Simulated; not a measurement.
# SbSc, RPBE: a self-consistent calculation at fixed positions

Program: an electronic-structure code (development build), plane waves with its own PAW datasets. The cell is a known structure type with other elements put in, at an estimated volume. It was generated, and needn't be a real material.

## Input

Lengths are in Å, energies in eV and positions fractional. Keys for the starting density, mixing and convergence are left out.

```yaml
crystal:
  lattice:
    - [0.0, 2.897106, 2.897106]
    - [2.897106, 0.0, 2.897106]
    - [2.897106, 2.897106, 0.0]
  atoms:
    - { symbol: Sb, position: [0.5, 0.5, 0.5] }
    - { symbol: Sc, position: [0.0, 0.0, 0.0] }
kpoints:
  mp_grid: { grid: [5, 5, 5], shift: [0.0, 0.0, 0.0] }
magnetization:
  spin_polarized: false
scf:
  occupations: { method: fermi_dirac }
  lower_state_search: "off"
hamiltonian:
  pseudopotentials: { kind: paw }
  xc: rpbe
basis:
  ecutwfc: 420
```

## Result

- Free energy: -8635.1250 eV per cell, -4317.5625 eV per atom (its zero depends on the PAW datasets)
- Energy extrapolated to zero smearing: -8635.1174 eV per cell
- Valence electrons: 26
- k-points at the start of the run: 10
- Spin: not polarised

Electrons near each atom are the smooth valence density's integral over a sphere (radii in Å: Sb 1.40, Sc 1.40). The spheres may overlap, only waves up to 11 Å⁻¹ are summed, and the values aren't ionic charges.

| Atom | Electrons |
|---|---|
| Sb 1 | 13.35 |
| Sc 2 | 9.52 |

Long-wave Fourier components of the smooth valence density, as its integral over the cell times exp(-iG·r), in electrons:

| h k l | d, Å | Re | Im |
|---|---|---|---|
| 0 0 1 | 3.345 | -2.88 | 0.00 |
| 0 1 0 | 3.345 | -2.88 | 0.00 |
| 1 0 0 | 3.345 | -2.88 | 0.00 |
| 1 1 1 | 3.345 | -2.88 | 0.00 |
| 0 1 1 | 2.897 | 14.7 | 0.00 |
| 1 0 1 | 2.897 | 14.7 | 0.00 |
| 1 1 0 | 2.897 | 14.7 | 0.00 |
| 0 1 -1 | 2.049 | 10.2 | 0.00 |
| 1 0 -1 | 2.049 | 10.2 | 0.00 |
| 1 1 2 | 2.049 | 10.2 | 0.00 |
| 1 2 1 | 2.049 | 10.2 | 0.00 |
| 1 -1 0 | 2.049 | 10.2 | 0.00 |
| 2 1 1 | 2.049 | 10.2 | 0.00 |
| 0 1 2 | 1.747 | -1.52 | 0.00 |

This state isn't known to be the ground state.
